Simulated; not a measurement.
# La4Ni4O12, PBE +U: a self-consistent calculation at fixed positions

Program: an electronic-structure code (development build), plane waves with its own PAW datasets. The cell matches entry 1000308 of the Crystallography Open Database, at 0.971 times its volume per atom.

## Input

Lengths are in Å, energies in eV and positions fractional. Keys for the starting density, mixing and convergence are left out.

```yaml
crystal:
  lattice:
    - [0.0, 3.11807655, 8.64964248]
    - [5.40066649, 0.0, 0.0]
    - [0.0, -3.11807655, 4.32482124]
  atoms:
    - { symbol: La, position: [0.25, 0.0, 0.25] }
    - { symbol: La, position: [0.75, 0.5, 0.25] }
    - { symbol: La, position: [0.25, 0.5, 0.75] }
    - { symbol: La, position: [0.75, 0.0, 0.75] }
    - { symbol: Ni, position: [0.0, 0.0, 0.0] }
    - { symbol: Ni, position: [0.5, 0.5, 0.0] }
    - { symbol: Ni, position: [0.0, 0.5, 0.5] }
    - { symbol: Ni, position: [0.5, 0.0, 0.5] }
    - { symbol: O, position: [0.25, 0.5468, 0.25] }
    - { symbol: O, position: [0.75, 0.0468, 0.25] }
    - { symbol: O, position: [0.0234, 0.2266, 0.7032] }
    - { symbol: O, position: [0.5234, 0.7266, 0.7032] }
    - { symbol: O, position: [0.4766, 0.2266, 0.7968] }
    - { symbol: O, position: [0.9766, 0.7266, 0.7968] }
    - { symbol: O, position: [0.25, 0.9532, 0.75] }
    - { symbol: O, position: [0.75, 0.4532, 0.75] }
    - { symbol: O, position: [0.4766, 0.2734, 0.2968] }
    - { symbol: O, position: [0.9766, 0.7734, 0.2968] }
    - { symbol: O, position: [0.0234, 0.2734, 0.2032] }
    - { symbol: O, position: [0.5234, 0.7734, 0.2032] }
kpoints:
  mp_grid: { grid: [3, 4, 4], shift: [0.5, 0.0, 0.0] }
magnetization:
  spin_polarized: true
scf:
  occupations: { method: fermi_dirac }
hamiltonian:
  pseudopotentials: { kind: paw }
  xc: pbe
  hubbard:
    projectors: all-electron-ortho-atomic
    sites: [{ species: Ni, l: d, u_eff: 6.65 }]
basis:
  ecutwfc: 420
```

## Result

- Free energy: -55171.2787 eV per cell, -2758.5639 eV per atom (its zero depends on the PAW datasets)
- Energy extrapolated to zero smearing: -55171.2307 eV per cell
- Valence electrons: 188
- k-points at the start of the run: 21
- Spin: collinear
- Total spin moment of the cell: about 4.0 μB

Electrons near each atom are the smooth valence density's integral over a sphere (radii in Å: La 1.40, Ni 1.38, O 0.95). The spheres may overlap, only waves up to 11 Å⁻¹ are summed, and the values aren't ionic charges. The spin moments are the program's own, from other spheres that don't overlap.

| Atom | Electrons | Spin moment, μB |
|---|---|---|
| La 1 | 8.25 | 0.00 |
| La 2 | 8.25 | 0.00 |
| La 3 | 8.25 | 0.00 |
| La 4 | 8.25 | 0.00 |
| Ni 5 | 18.73 | 1.29 |
| Ni 6 | 18.73 | 1.29 |
| Ni 7 | 18.73 | 1.29 |
| Ni 8 | 18.73 | 1.29 |
| O 9 | 5.71 | -0.11 |
| O 10 | 5.71 | -0.11 |
| O 11 | 5.71 | -0.11 |
| O 12 | 5.71 | -0.11 |
| O 13 | 5.71 | -0.11 |
| O 14 | 5.71 | -0.11 |
| O 15 | 5.71 | -0.11 |
| O 16 | 5.71 | -0.11 |
| O 17 | 5.71 | -0.11 |
| O 18 | 5.71 | -0.11 |
| O 19 | 5.71 | -0.11 |
| O 20 | 5.71 | -0.11 |

Long-wave Fourier components of the smooth valence density, as its integral over the cell times exp(-iG·r), in electrons:

| h k l | d, Å | Re | Im |
|---|---|---|---|
| 2 0 0 | 3.794 | 54.8 | 0.00 |
| 1 1 1 | 3.794 | 54.8 | 0.00 |
| 1 -1 1 | 3.794 | 54.8 | 0.00 |
| 1 1 -1 | 2.700 | 46.0 | 0.00 |
| 1 -1 -1 | 2.700 | 46.0 | 0.00 |
| 0 2 0 | 2.700 | 46.0 | 0.00 |
| 2 0 2 | 2.665 | 48.2 | 0.00 |
| 3 1 1 | 2.665 | 48.3 | 0.00 |
| 3 -1 1 | 2.665 | 48.3 | 0.00 |
| 3 1 0 | 2.291 | -16.4 | 0.00 |
| 3 -1 0 | 2.291 | 16.4 | 0.00 |
| 1 1 2 | 2.291 | -16.4 | 0.00 |
| 1 -1 2 | 2.291 | 16.4 | 0.00 |
| 2 2 1 | 2.291 | 16.4 | 0.00 |

This state isn't known to be the ground state.
